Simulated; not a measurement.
# Se8Rh3, r2SCAN: a self-consistent calculation at fixed positions

Program: an electronic-structure code (development build), plane waves with its own PAW datasets. The cell is strained, with displaced atoms. It was generated, and needn't be a real material.

## Input

Lengths are in Å, energies in eV and positions fractional. Keys for the starting density, mixing and convergence are left out.

```yaml
crystal:
  lattice:
    - [4.291193, 2.431855, 3.393064]
    - [-4.179621, 2.366768, 3.300063]
    - [-0.000581, -4.864636, 3.394474]
  atoms:
    - { symbol: Se, position: [0.890365, 0.114881, 0.613621] }
    - { symbol: Se, position: [0.6464, 0.880883, 0.115208] }
    - { symbol: Se, position: [0.117739, 0.620874, 0.868298] }
    - { symbol: Se, position: [0.115622, 0.896811, 0.37657] }
    - { symbol: Se, position: [0.379428, 0.136353, 0.892719] }
    - { symbol: Se, position: [0.890194, 0.373472, 0.156667] }
    - { symbol: Rh, position: [0.499198, 0.505235, 0.010985] }
    - { symbol: Rh, position: [0.016013, 0.503593, 0.512058] }
    - { symbol: Rh, position: [0.476328, 0.991893, 0.498571] }
    - { symbol: Se, position: [0.387396, 0.380284, 0.402496] }
    - { symbol: Se, position: [0.619814, 0.606218, 0.648093] }
kpoints:
  mp_grid: { grid: [3, 3, 3], shift: [0.0, 0.5, 0.5] }
magnetization:
  spin_polarized: false
scf:
  occupations: { method: fermi_dirac }
  lower_state_search: "off"
hamiltonian:
  pseudopotentials: { kind: paw }
  xc: r2scan
basis:
  ecutwfc: 500
```

## Result

- Free energy: -63074.3476 eV per cell, -5734.0316 eV per atom (its zero depends on the PAW datasets)
- Energy extrapolated to zero smearing: -63074.2904 eV per cell
- Valence electrons: 179
- k-points at the start of the run: 14
- Spin: not polarised

Electrons near each atom are the smooth valence density's integral over a sphere (radii in Å: Se 1.40, Rh 1.40). The spheres may overlap, only waves up to 11 Å⁻¹ are summed, and the values aren't ionic charges.

| Atom | Electrons |
|---|---|
| Se 1 | 15.12 |
| Se 2 | 15.05 |
| Se 3 | 15.13 |
| Se 4 | 15.23 |
| Se 5 | 15.10 |
| Se 6 | 15.08 |
| Rh 7 | 16.59 |
| Rh 8 | 16.71 |
| Rh 9 | 16.47 |
| Se 10 | 15.27 |
| Se 11 | 15.25 |

Long-wave Fourier components of the smooth valence density, as the integral over the cell of the density times exp(-iG·r), in electrons:

| h k l | d, Å | Re | Im |
|---|---|---|---|
| 1 0 0 | 5.984 | -11.8 | -2.73 |
| 0 0 1 | 5.931 | -16.5 | 0.63 |
| 0 1 0 | 5.825 | -14.8 | -1.56 |
| 1 -1 0 | 4.234 | -6.86 | -0.29 |
| 1 0 -1 | 4.232 | -17.7 | 6.17 |
| 1 0 1 | 4.194 | -12.7 | 2.11 |
| 0 1 -1 | 4.175 | -9.03 | 6.70 |
| 0 1 1 | 4.137 | -14.3 | -1.46 |
| 1 1 0 | 4.116 | -11.2 | 0.71 |
| 1 -1 1 | 3.447 | 3.85 | 2.60 |
| 1 -1 -1 | 3.446 | 1.72 | -0.05 |
| 1 1 -1 | 3.402 | -0.63 | 3.55 |
| 1 1 1 | 3.362 | -5.30 | 1.90 |
| 2 0 0 | 2.992 | 37.9 | 1.09 |

This state isn't known to be the ground state.
